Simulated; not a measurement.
# Mn2Fe4Si2, r2SCAN: a self-consistent calculation at fixed positions

Program: an electronic-structure code (development build), plane waves with its own PAW datasets. The cell is a slab in vacuum. It was generated, and needn't be a real material.

## Input

Lengths are in Å, energies in eV and positions fractional. Keys for the starting density, mixing and convergence are left out.

```yaml
crystal:
  lattice:
    - [3.867433, 0.0, 0.0]
    - [1.91301, 3.253987, 0.0]
    - [0.0, 0.0, 22.65663423]
  atoms:
    - { symbol: Mn, position: [0.20599, 0.219291, 0.4462764] }
    - { symbol: Mn, position: [0.535493, 0.547923, 0.59118571] }
    - { symbol: Fe, position: [0.547836, 0.548316, 0.48169011] }
    - { symbol: Fe, position: [0.849466, 0.891135, 0.62483395] }
    - { symbol: Fe, position: [0.876033, 0.875053, 0.4093761] }
    - { symbol: Fe, position: [0.18977, 0.222499, 0.55136964] }
    - { symbol: Si, position: [0.539025, 0.541121, 0.37516605] }
    - { symbol: Si, position: [0.89193, 0.874181, 0.51670933] }
kpoints:
  mp_grid: { grid: [5, 6, 1], shift: [0.0, 0.5, 0.0] }
magnetization:
  spin_polarized: false
scf:
  occupations: { method: fermi_dirac }
  lower_state_search: "off"
hamiltonian:
  pseudopotentials: { kind: paw }
  xc: r2scan
efield:
  axis: 3
  dipole_correction: true
  amplitude: 0.021
basis:
  ecutwfc: 500
```

## Result

- Free energy: -27022.9939 eV per cell, -3377.8742 eV per atom (its zero depends on the PAW datasets)
- Energy extrapolated to zero smearing: -27022.7912 eV per cell
- Valence electrons: 102
- k-points at the start of the run: 15
- Spin: not polarised

Electrons near each atom are the smooth valence density's integral over a sphere (radii in Å: Mn 1.40, Fe 1.40, Si 1.40). The spheres may overlap, only waves up to 11 Å⁻¹ are summed, and the values aren't ionic charges.

| Atom | Electrons |
|---|---|
| Mn 1 | 15.25 |
| Mn 2 | 15.04 |
| Fe 3 | 16.63 |
| Fe 4 | 15.70 |
| Fe 5 | 16.38 |
| Fe 6 | 16.46 |
| Si 7 | 3.47 |
| Si 8 | 4.25 |

Long-wave Fourier components of the smooth valence density, as its integral over the cell times exp(-iG·r), in electrons:

| h k l | d, Å | Re | Im |
|---|---|---|---|
| 0 0 1 | 22.657 | -88.7 | 6.65 |
| 0 0 2 | 11.328 | 55.1 | -8.50 |
| 0 0 3 | 7.552 | -16.2 | 3.76 |
| 0 0 4 | 5.664 | -13.0 | 5.27 |
| 0 0 5 | 4.531 | 25.2 | -13.6 |
| 0 0 6 | 3.776 | -22.2 | 16.7 |
| 1 0 0 | 3.334 | 0.63 | 3.60 |
| 1 1 0 | 3.315 | 0.01 | 1.08 |
| 1 0 1 | 3.298 | -1.95 | -2.92 |
| 1 0 -1 | 3.298 | 3.97 | 2.73 |
| 1 1 1 | 3.280 | 0.76 | 5.27 |
| 1 1 -1 | 3.280 | 0.49 | -0.09 |
| 0 1 0 | 3.254 | -0.30 | 1.51 |
| 0 0 7 | 3.237 | 11.8 | -13.2 |

This state isn't known to be the ground state.
